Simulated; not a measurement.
# Hf2V3, r2SCAN: a self-consistent calculation at fixed positions

Program: an electronic-structure code (development build), plane waves with its own PAW datasets. The cell is a crystal's, with a point defect. It was generated, and needn't be a real material.

## Input

Lengths are in Å, energies in eV and positions fractional. Keys for the starting density, mixing and convergence are left out.

```yaml
crystal:
  lattice:
    - [-0.085434, 3.438306, 3.737916]
    - [3.718093, -0.178808, 3.83129]
    - [3.556013, 3.369601, -0.016728]
  atoms:
    - { symbol: Hf, position: [0.016602, 0.969579, 0.031489] }
    - { symbol: Hf, position: [0.283778, 0.214901, 0.269556] }
    - { symbol: V, position: [0.12454, 0.638342, 0.647628] }
    - { symbol: V, position: [0.621567, 0.608473, 0.178071] }
    - { symbol: V, position: [0.595693, 0.123355, 0.675186] }
kpoints:
  mp_grid: { grid: [4, 4, 4], shift: [0.0, 0.5, 0.5] }
magnetization:
  spin_polarized: false
scf:
  occupations: { method: fermi_dirac, width: 0.0775 }
  lower_state_search: "off"
hamiltonian:
  pseudopotentials: { kind: paw }
  xc: r2scan
basis:
  ecutwfc: 500
```

## Result

- Free energy: -40214.1917 eV per cell, -8042.8383 eV per atom (its zero depends on the PAW datasets)
- Energy extrapolated to zero smearing: -40214.1022 eV per cell
- Valence electrons: 91
- k-points at the start of the run: 32
- Spin: not polarised

Electrons near each atom are the smooth valence density's integral over a sphere (radii in Å: Hf 1.40, V 1.40). The spheres may overlap, only waves up to 11 Å⁻¹ are summed, and the values aren't ionic charges.

| Atom | Electrons |
|---|---|
| Hf 1 | 23.98 |
| Hf 2 | 23.99 |
| V 3 | 12.22 |
| V 4 | 12.17 |
| V 5 | 12.29 |

Long-wave Fourier components of the smooth valence density, as its integral over the cell times exp(-iG·r), in electrons:

| h k l | d, Å | Re | Im |
|---|---|---|---|
| 0 1 0 | 4.384 | 18.1 | -9.41 |
| 1 0 0 | 4.241 | 7.74 | -17.0 |
| 0 0 1 | 4.126 | 11.5 | -16.5 |
| 1 1 1 | 4.096 | -2.13 | 1.09 |
| 1 1 0 | 3.791 | 0.06 | 11.1 |
| 0 1 1 | 3.673 | 3.03 | 7.01 |
| 1 0 1 | 3.486 | 3.09 | 9.34 |
| 1 2 1 | 2.663 | 38.7 | 0.69 |
| 1 -1 0 | 2.620 | 22.1 | -13.7 |
| 1 0 -1 | 2.613 | 23.6 | 0.03 |
| 0 1 -1 | 2.604 | 23.0 | 6.17 |
| 2 1 1 | 2.530 | 36.4 | -7.36 |
| 1 1 2 | 2.446 | 35.2 | -9.74 |
| 1 2 0 | 2.309 | 12.2 | 24.9 |

This state isn't known to be the ground state.
